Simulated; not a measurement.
# LaCuGa3, PBE: a self-consistent calculation at fixed positions

Program: an electronic-structure code (development build), plane waves with its own PAW datasets. The cell matches entry 4344611 of the Crystallography Open Database, at 1.002 times its volume per atom.

## Input

Lengths are in Å, energies in eV and positions fractional. Keys for the starting density, mixing and convergence are left out.

```yaml
crystal:
  lattice:
    - [0.0, 4.286, 0.0]
    - [4.286, 0.0, 0.0]
    - [2.143, 2.143, -5.226905]
  atoms:
    - { symbol: La, position: [0.1336, 0.1336, 0.7328] }
    - { symbol: Cu, position: [0.5204, 0.5204, 0.9592] }
    - { symbol: Ga, position: [0.8827, 0.3827, 0.2346] }
    - { symbol: Ga, position: [0.3827, 0.8827, 0.2346] }
    - { symbol: Ga, position: [0.7515, 0.7515, 0.497] }
kpoints:
  mp_grid: { grid: [5, 5, 4], shift: [0.0, 0.0, 0.5] }
magnetization:
  spin_polarized: false
scf:
  occupations: { method: fermi_dirac }
  lower_state_search: "off"
hamiltonian:
  pseudopotentials: { kind: paw }
  xc: pbe
basis:
  ecutwfc: 420
```

## Result

- Free energy: -24226.9534 eV per cell, -4845.3907 eV per atom (its zero depends on the PAW datasets)
- Energy extrapolated to zero smearing: -24226.9258 eV per cell
- Valence electrons: 69
- k-points at the start of the run: 30
- Spin: not polarised

Electrons near each atom are the smooth valence density's integral over a sphere (radii in Å: La 1.40, Cu 1.40, Ga 1.40). The spheres may overlap, only waves up to 11 Å⁻¹ are summed, and the values aren't ionic charges.

| Atom | Electrons |
|---|---|
| La 1 | 8.19 |
| Cu 2 | 18.66 |
| Ga 3 | 12.14 |
| Ga 4 | 12.14 |
| Ga 5 | 12.32 |

Long-wave Fourier components of the smooth valence density, as its integral over the cell times exp(-iG·r), in electrons:

| h k l | d, Å | Re | Im |
|---|---|---|---|
| 0 0 1 | 5.227 | 6.77 | -10.8 |
| 0 1 0 | 3.966 | -12.0 | 8.08 |
| 0 1 1 | 3.966 | -12.0 | -8.08 |
| 1 0 0 | 3.966 | -12.0 | 8.08 |
| 1 0 1 | 3.966 | -12.0 | -8.08 |
| 1 1 1 | 3.031 | 9.44 | 0.00 |
| 1 -1 0 | 3.031 | 9.44 | 0.00 |
| 0 1 2 | 2.704 | -15.7 | 5.27 |
| 0 1 -1 | 2.704 | -15.7 | -5.27 |
| 1 0 2 | 2.704 | -15.7 | 5.27 |
| 1 0 -1 | 2.704 | -15.7 | -5.27 |
| 1 1 0 | 2.622 | 2.79 | -23.0 |
| 1 1 2 | 2.622 | 2.79 | 23.0 |
| 1 -1 1 | 2.622 | 2.79 | 23.0 |

This state isn't known to be the ground state.
